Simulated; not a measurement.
# P4Bi8, PBE: a self-consistent calculation at fixed positions

Program: an electronic-structure code (development build), plane waves with its own PAW datasets. The cell is a known structure type with other elements put in, at an estimated volume, with no exact symmetry. It was generated, and needn't be a real material.

## Input

Lengths are in Å, energies in eV and positions fractional. Keys for the starting density, mixing and convergence are left out.

```yaml
crystal:
  lattice:
    - [6.57549261, 0.03651558, 0.02925318]
    - [0.03651558, 6.64820787, 0.0222495]
    - [0.02925318, 0.0222495, 6.52453947]
  atoms:
    - { symbol: P, position: [0.98748, 0.001804, 0.022993] }
    - { symbol: P, position: [0.521905, 0.002412, 0.485694] }
    - { symbol: P, position: [0.550204, 0.520516, 0.98107] }
    - { symbol: P, position: [0.004425, 0.481875, 0.463634] }
    - { symbol: Bi, position: [0.344896, 0.376148, 0.413224] }
    - { symbol: Bi, position: [0.126815, 0.600264, 0.848273] }
    - { symbol: Bi, position: [0.802628, 0.116111, 0.58805] }
    - { symbol: Bi, position: [0.555026, 0.868, 0.111638] }
    - { symbol: Bi, position: [0.579974, 0.615897, 0.627108] }
    - { symbol: Bi, position: [0.848321, 0.347861, 0.108424] }
    - { symbol: Bi, position: [0.110556, 0.908772, 0.299838] }
    - { symbol: Bi, position: [0.385161, 0.098908, 0.875337] }
kpoints:
  mp_grid: { grid: [3, 3, 3], shift: [0.0, 0.0, 0.0] }
magnetization:
  spin_polarized: true
scf:
  occupations: { method: cold, width: 0.0625 }
hamiltonian:
  pseudopotentials: { kind: paw }
  xc: pbe
basis:
  ecutwfc: 420
```

## Result

- Free energy: -102180.5567 eV per cell, -8515.0464 eV per atom (its zero depends on the PAW datasets)
- Energy extrapolated to zero smearing: -102180.5569 eV per cell
- Valence electrons: 140
- k-points at the start of the run: 14
- Spin: collinear, with every site's spin moment under 0.01 μB

Electrons near each atom are the smooth valence density's integral over a sphere (radii in Å: P 1.39, Bi 1.40). The spheres may overlap, only waves up to 11 Å⁻¹ are summed, and the values aren't ionic charges.

| Atom | Electrons |
|---|---|
| P 1 | 5.13 |
| P 2 | 5.12 |
| P 3 | 4.87 |
| P 4 | 4.61 |
| Bi 5 | 13.11 |
| Bi 6 | 12.83 |
| Bi 7 | 13.21 |
| Bi 8 | 13.23 |
| Bi 9 | 13.09 |
| Bi 10 | 13.06 |
| Bi 11 | 13.27 |
| Bi 12 | 13.09 |

Long-wave Fourier components of the smooth valence density, as its integral over the cell times exp(-iG·r), in electrons:

| h k l | d, Å | Re | Im |
|---|---|---|---|
| 0 1 0 | 6.648 | 3.06 | -3.05 |
| 1 0 0 | 6.575 | -9.46 | -1.37 |
| 0 0 1 | 6.524 | 1.52 | -1.12 |
| 1 1 0 | 4.701 | 3.41 | -2.17 |
| 0 1 1 | 4.672 | 3.47 | -3.37 |
| 1 0 1 | 4.652 | 1.01 | -9.71 |
| 1 -1 0 | 4.649 | -8.12 | 6.12 |
| 0 1 -1 | 4.641 | 5.56 | 13.6 |
| 1 0 -1 | 4.611 | 3.38 | 6.43 |
| 1 1 1 | 3.834 | -20.5 | -17.6 |
| 1 1 -1 | 3.794 | -4.83 | -7.09 |
| 1 -1 1 | 3.789 | -22.4 | -10.7 |
| 1 -1 -1 | 3.783 | -16.8 | -4.76 |
| 0 2 0 | 3.324 | 16.1 | -0.42 |

This state isn't known to be the ground state.
